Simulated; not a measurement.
# Bi2O, a composed functional: a self-consistent calculation at fixed positions

Program: an electronic-structure code (development build), plane waves with its own PAW datasets. The cell is a known structure type with other elements put in, at an estimated volume. It was generated, and needn't be a real material.

## Input

Lengths are in Å, energies in eV and positions fractional. Keys for the starting density, mixing and convergence are left out.

```yaml
crystal:
  lattice:
    - [0.0, 3.112731, 3.112731]
    - [3.112731, 0.0, 3.112731]
    - [3.112731, 3.112731, 0.0]
  atoms:
    - { symbol: Bi, position: [0.25, 0.25, 0.25] }
    - { symbol: Bi, position: [0.75, 0.75, 0.75] }
    - { symbol: O, position: [0.0, 0.0, 0.0] }
kpoints:
  mp_grid: { grid: [5, 5, 5], shift: [0.0, 0.0, 0.0] }
magnetization:
  spin_polarized: false
scf:
  occupations: { method: gaussian, width: 0.1292 }
  lower_state_search: "off"
hamiltonian:
  pseudopotentials: { kind: paw }
  xc:
    exchange: { pbe: { weight: 1.0, kappa: 0.592, mu: 0.2463 } }
    correlation: pbe
basis:
  ecutwfc: 420
```

## Result

- Free energy: -25423.8952 eV per cell, -8474.6317 eV per atom (its zero depends on the PAW datasets)
- Energy extrapolated to zero smearing: -25423.8815 eV per cell
- Valence electrons: 36
- k-points at the start of the run: 10
- Spin: not polarised

Electrons near each atom are the smooth valence density's integral over a sphere (radii in Å: Bi 1.40, O 0.95). The spheres may overlap, only waves up to 11 Å⁻¹ are summed, and the values aren't ionic charges.

| Atom | Electrons |
|---|---|
| Bi 1 | 12.82 |
| Bi 2 | 12.82 |
| O 3 | 5.49 |

Long-wave Fourier components of the smooth valence density, as its integral over the cell times exp(-iG·r), in electrons:

| h k l | d, Å | Re | Im |
|---|---|---|---|
| 0 0 1 | 3.594 | 4.91 | 0.00 |
| 0 1 0 | 3.594 | 4.91 | 0.00 |
| 1 0 0 | 3.594 | 4.91 | 0.00 |
| 1 1 1 | 3.594 | 4.91 | 0.00 |
| 0 1 1 | 3.113 | -11.8 | 0.00 |
| 1 0 1 | 3.113 | -11.8 | 0.00 |
| 1 1 0 | 3.113 | -11.8 | 0.00 |
| 0 1 -1 | 2.201 | 13.8 | 0.00 |
| 1 0 -1 | 2.201 | 13.8 | 0.00 |
| 1 1 2 | 2.201 | 13.8 | 0.00 |
| 1 -1 0 | 2.201 | 13.8 | 0.00 |
| 1 2 1 | 2.201 | 13.8 | 0.00 |
| 2 1 1 | 2.201 | 13.8 | 0.00 |
| 0 1 2 | 1.877 | 2.69 | 0.00 |

This state isn't known to be the ground state.
